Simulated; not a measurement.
# Sb3Ti2Cu, r2SCAN: a self-consistent calculation at fixed positions

Program: an electronic-structure code (development build), plane waves with its own PAW datasets. The cell is strained, with displaced atoms. It was generated, and needn't be a real material.

## Input

Lengths are in Å, energies in eV and positions fractional. Keys for the starting density, mixing and convergence are left out.

```yaml
crystal:
  lattice:
    - [4.060305, -0.028496, -0.040836]
    - [-0.028496, 4.050341, -0.007629]
    - [-0.089966, -0.016807, 8.791916]
  atoms:
    - { symbol: Sb, position: [0.089277, 0.519431, 0.361076] }
    - { symbol: Sb, position: [0.525617, 0.106095, 0.639467] }
    - { symbol: Ti, position: [0.984615, 0.522419, 0.704891] }
    - { symbol: Ti, position: [0.546864, 0.035833, 0.279752] }
    - { symbol: Sb, position: [0.53021, 0.514546, 0.027753] }
    - { symbol: Cu, position: [0.930977, 0.974729, 8.0e-05] }
kpoints:
  mp_grid: { grid: [5, 5, 2], shift: [0.5, 0.0, 0.5] }
magnetization:
  spin_polarized: false
scf:
  occupations: { method: fermi_dirac }
  lower_state_search: "off"
hamiltonian:
  pseudopotentials: { kind: paw }
  xc: r2scan
basis:
  ecutwfc: 500
```

## Result

- Free energy: -31137.3889 eV per cell, -5189.5648 eV per atom (its zero depends on the PAW datasets)
- Energy extrapolated to zero smearing: -31137.3114 eV per cell
- Valence electrons: 88
- k-points at the start of the run: 25
- Spin: not polarised

Electrons near each atom are the smooth valence density's integral over a sphere (radii in Å: Sb 1.40, Ti 1.40, Cu 1.40). The spheres may overlap, only waves up to 11 Å⁻¹ are summed, and the values aren't ionic charges.

| Atom | Electrons |
|---|---|
| Sb 1 | 13.14 |
| Sb 2 | 13.19 |
| Ti 3 | 10.60 |
| Ti 4 | 10.58 |
| Sb 5 | 13.11 |
| Cu 6 | 18.33 |

Long-wave Fourier components of the smooth valence density, as its integral over the cell times exp(-iG·r), in electrons:

| h k l | d, Å | Re | Im |
|---|---|---|---|
| 0 0 1 | 8.790 | 8.98 | -2.66 |
| 0 0 2 | 4.395 | 7.04 | -5.51 |
| 1 0 0 | 4.059 | 2.75 | 8.27 |
| 0 1 0 | 4.050 | 2.78 | -2.65 |
| 1 0 -1 | 3.714 | 7.97 | 7.46 |
| 0 1 -1 | 3.684 | 4.57 | 6.75 |
| 0 1 1 | 3.673 | 10.8 | 6.77 |
| 1 0 1 | 3.657 | 0.82 | 13.3 |
| 1 0 -2 | 3.013 | -0.62 | -6.90 |
| 0 1 -2 | 2.984 | 10.9 | 10.7 |
| 0 1 2 | 2.972 | 0.76 | -1.50 |
| 1 0 2 | 2.952 | 12.0 | 18.1 |
| 0 0 3 | 2.930 | 46.2 | -3.09 |
| 1 -1 0 | 2.888 | -6.73 | 1.38 |

This state isn't known to be the ground state.
